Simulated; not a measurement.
# O3AsPb, r2SCAN: a self-consistent calculation at fixed positions

Program: an electronic-structure code (development build), plane waves with its own PAW datasets. The system is an isolated atom, molecule or cluster in a periodic box.

## Input

Lengths are in Å, energies in eV and positions fractional. Keys for the starting density, mixing and convergence are left out.

```yaml
crystal:
  lattice:
    - [16.183027, 0.0, 0.0]
    - [0.0, 16.183027, 0.0]
    - [0.0, 0.0, 16.183027]
  atoms:
    - { symbol: O, position: [0.5, 0.5, 0.5] }
    - { symbol: As, position: [0.432198705, 0.577098168, 0.52157482] }
    - { symbol: O, position: [0.5, 0.654196336, 0.5] }
    - { symbol: O, position: [0.443039195, 0.577098168, 0.627082295] }
    - { symbol: Pb, position: [0.546199043, 0.413477268, 0.60512221] }
kpoints:
  mp_grid: { grid: [1, 1, 1], shift: [0.0, 0.0, 0.0] }
magnetization:
  spin_polarized: false
scf:
  occupations: { method: gaussian, width: 0.0485 }
  lower_state_search: "off"
hamiltonian:
  pseudopotentials: { kind: paw }
  xc: r2scan
total_charge: -1
basis:
  ecutwfc: 500
```

## Result

- Free energy: -18486.7115 eV per cell, -3697.3423 eV per atom (its zero depends on the PAW datasets)
- Energy extrapolated to zero smearing: -18486.7115 eV per cell
- Valence electrons: 48
- k-points at the start of the run: 1
- Spin: not polarised

Electrons near each atom are the smooth valence density's integral over a sphere (radii in Å: O 0.95, As 1.40, Pb 1.40). The spheres may overlap, only waves up to 11 Å⁻¹ are summed, and the values aren't ionic charges.

| Atom | Electrons |
|---|---|
| O 1 | 5.70 |
| As 2 | 15.94 |
| O 3 | 5.66 |
| O 4 | 5.63 |
| Pb 5 | 11.81 |

Long-wave Fourier components of the smooth valence density, as its integral over the cell times exp(-iG·r), in electrons:

| h k l | d, Å | Re | Im |
|---|---|---|---|
| 0 0 1 | 16.183 | -42.2 | 14.8 |
| 0 1 0 | 16.183 | -39.9 | 8.14 |
| 1 0 0 | 16.183 | -44.8 | -4.46 |
| 0 1 1 | 11.443 | 36.2 | -21.1 |
| 0 1 -1 | 11.443 | 33.8 | 3.99 |
| 1 0 1 | 11.443 | 39.5 | -9.18 |
| 1 0 -1 | 11.443 | 39.3 | 18.1 |
| 1 1 0 | 11.443 | 42.9 | -3.53 |
| 1 -1 0 | 11.443 | 31.5 | 11.6 |
| 1 1 1 | 9.343 | -38.8 | 17.8 |
| 1 1 -1 | 9.343 | -36.2 | -9.89 |
| 1 -1 1 | 9.343 | -26.8 | -2.61 |
| 1 -1 -1 | 9.343 | -28.7 | -21.3 |
| 0 0 2 | 8.091 | 28.3 | -21.7 |

This state isn't known to be the ground state.
